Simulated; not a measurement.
# B3NaBa4N6, a composed functional: a self-consistent calculation at fixed positions

Program: an electronic-structure code (development build), plane waves with its own PAW datasets. The cell matches entry 8103444 of the Crystallography Open Database, at 1.041 times its volume per atom.

## Input

Lengths are in Å, energies in eV and positions fractional. Keys for the starting density, mixing and convergence are left out.

```yaml
crystal:
  lattice:
    - [-4.011309, 4.011309, 4.011309]
    - [4.011309, -4.011309, 4.011309]
    - [4.011309, 4.011309, -4.011309]
  atoms:
    - { symbol: B, position: [0.0, 0.5, 0.5] }
    - { symbol: B, position: [0.5, 0.0, 0.5] }
    - { symbol: B, position: [0.5, 0.5, 0.0] }
    - { symbol: Na, position: [0.0, 0.0, 0.0] }
    - { symbol: Ba, position: [0.5, 0.5, 0.5] }
    - { symbol: Ba, position: [0.5, 0.0, 0.0] }
    - { symbol: Ba, position: [0.0, 0.0, 0.5] }
    - { symbol: Ba, position: [0.0, 0.5, 0.0] }
    - { symbol: "N", position: [0.0, 0.3311, 0.3311] }
    - { symbol: "N", position: [0.3311, 0.0, 0.3311] }
    - { symbol: "N", position: [0.0, 0.6689, 0.6689] }
    - { symbol: "N", position: [0.6689, 0.0, 0.6689] }
    - { symbol: "N", position: [0.3311, 0.3311, 0.0] }
    - { symbol: "N", position: [0.6689, 0.6689, 0.0] }
kpoints:
  mp_grid: { grid: [3, 3, 3], shift: [0.5, 0.5, 0.5] }
magnetization:
  spin_polarized: false
scf:
  occupations: { method: fermi_dirac, width: 0.0123 }
  lower_state_search: "off"
hamiltonian:
  pseudopotentials: { kind: paw }
  xc:
    exchange: { pbe: { weight: 1.0, kappa: 0.712, mu: 0.1616 } }
    correlation: { pbe: { weight: 1.0, beta: 0.0826 } }
basis:
  ecutwfc: 420
```

## Result

- Free energy: -27761.0339 eV per cell, -1982.9310 eV per atom (its zero depends on the PAW datasets)
- Energy extrapolated to zero smearing: -27761.0339 eV per cell
- Valence electrons: 88
- k-points at the start of the run: 4
- Spin: not polarised

Electrons near each atom are the smooth valence density's integral over a sphere (radii in Å: B 1.15, Na 1.40, Ba 1.40, N 1.02). The spheres may overlap, only waves up to 11 Å⁻¹ are summed, and the values aren't ionic charges.

| Atom | Electrons |
|---|---|
| B 1 | 4.31 |
| B 2 | 4.31 |
| B 3 | 4.31 |
| Na 4 | 8.30 |
| Ba 5 | 7.38 |
| Ba 6 | 7.38 |
| Ba 7 | 7.38 |
| Ba 8 | 7.38 |
| N 9 | 5.01 |
| N 10 | 5.01 |
| N 11 | 5.01 |
| N 12 | 5.01 |
| N 13 | 5.01 |
| N 14 | 5.01 |

Long-wave Fourier components of the smooth valence density, as its integral over the cell times exp(-iG·r), in electrons:

| h k l | d, Å | Re | Im |
|---|---|---|---|
| 0 0 1 | 5.673 | 5.99 | 0.00 |
| 0 1 0 | 5.673 | 5.99 | 0.00 |
| 0 1 -1 | 5.673 | 5.99 | 0.00 |
| 1 0 0 | 5.673 | 5.99 | 0.00 |
| 1 0 -1 | 5.673 | 5.99 | 0.00 |
| 1 -1 0 | 5.673 | 5.99 | 0.00 |
| 1 1 -1 | 4.011 | 4.34 | 0.00 |
| 1 -1 1 | 4.011 | 4.34 | 0.00 |
| 1 -1 -1 | 4.011 | 4.34 | 0.00 |
| 0 2 -1 | 3.275 | -6.01 | 0.00 |
| 1 1 0 | 3.275 | -6.01 | 0.00 |
| 1 1 -2 | 3.275 | -6.01 | 0.00 |
| 2 0 -1 | 3.275 | -6.01 | 0.00 |
| 0 1 1 | 3.275 | -6.01 | 0.00 |

This state isn't known to be the ground state.
